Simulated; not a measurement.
# Pb3, ωPBEh: a self-consistent calculation at fixed positions

Program: an electronic-structure code (development build), plane waves with its own PAW datasets. The cell is a crystal's, with a point defect. It was generated, and needn't be a real material.

## Input

Lengths are in Å, energies in eV and positions fractional. Keys for the starting density, mixing and convergence are left out.

```yaml
crystal:
  lattice:
    - [4.725678, 0.001658, 0.005306]
    - [0.001658, 4.723602, -0.002883]
    - [0.005306, -0.002883, 4.715269]
  atoms:
    - { symbol: Pb, position: [0.922816, 0.484711, 0.508795] }
    - { symbol: Pb, position: [0.5274, 0.977353, 0.436138] }
    - { symbol: Pb, position: [0.441694, 0.529303, 0.003548] }
kpoints:
  mp_grid: { grid: [2, 2, 2], shift: [0, 0, 0] }
magnetization:
  spin_polarized: false
scf:
  occupations: { method: fermi_dirac }
hamiltonian:
  pseudopotentials: { kind: paw }
  xc: wpbeh
basis:
  ecutwfc: 420
```

## Result

The hybrid ran on the mesh above. Its free energy and density were then corrected to a 4×4×4 mesh, by adding the change that a PBE run showed between the two meshes.

- Free energy: -35692.6247 eV per cell, -11897.5416 eV per atom (its zero depends on the PAW datasets)
- Valence electrons: 42
- k-points at the start of the run: 8
- Spin: not polarised

Electrons near each atom are the smooth valence density's integral over a sphere (radii in Å: Pb 1.40). The spheres may overlap, only waves up to 11 Å⁻¹ are summed, and the values aren't ionic charges.

| Atom | Electrons |
|---|---|
| Pb 1 | 11.99 |
| Pb 2 | 12.03 |
| Pb 3 | 11.98 |

Long-wave Fourier components of the smooth valence density, as its integral over the cell times exp(-iG·r), in electrons:

| h k l | d, Å | Re | Im |
|---|---|---|---|
| 1 0 0 | 4.726 | -10.9 | 2.93 |
| 0 1 0 | 4.724 | -10.4 | 2.41 |
| 0 0 1 | 4.715 | -9.69 | -3.76 |
| 1 1 0 | 3.342 | -7.04 | -2.80 |
| 1 0 1 | 3.342 | -7.22 | -4.35 |
| 1 -1 0 | 3.340 | -8.42 | 3.75 |
| 0 1 -1 | 3.339 | -7.97 | 4.68 |
| 0 1 1 | 3.335 | -6.86 | -2.24 |
| 1 0 -1 | 3.334 | -7.76 | -11.9 |
| 1 -1 1 | 2.728 | 18.8 | 6.17 |
| 1 1 1 | 2.728 | 18.6 | 6.87 |
| 1 1 -1 | 2.726 | 18.1 | 2.55 |
| 1 -1 -1 | 2.722 | 16.8 | 2.11 |
| 2 0 0 | 2.363 | 12.5 | 6.39 |

This state isn't known to be the ground state.
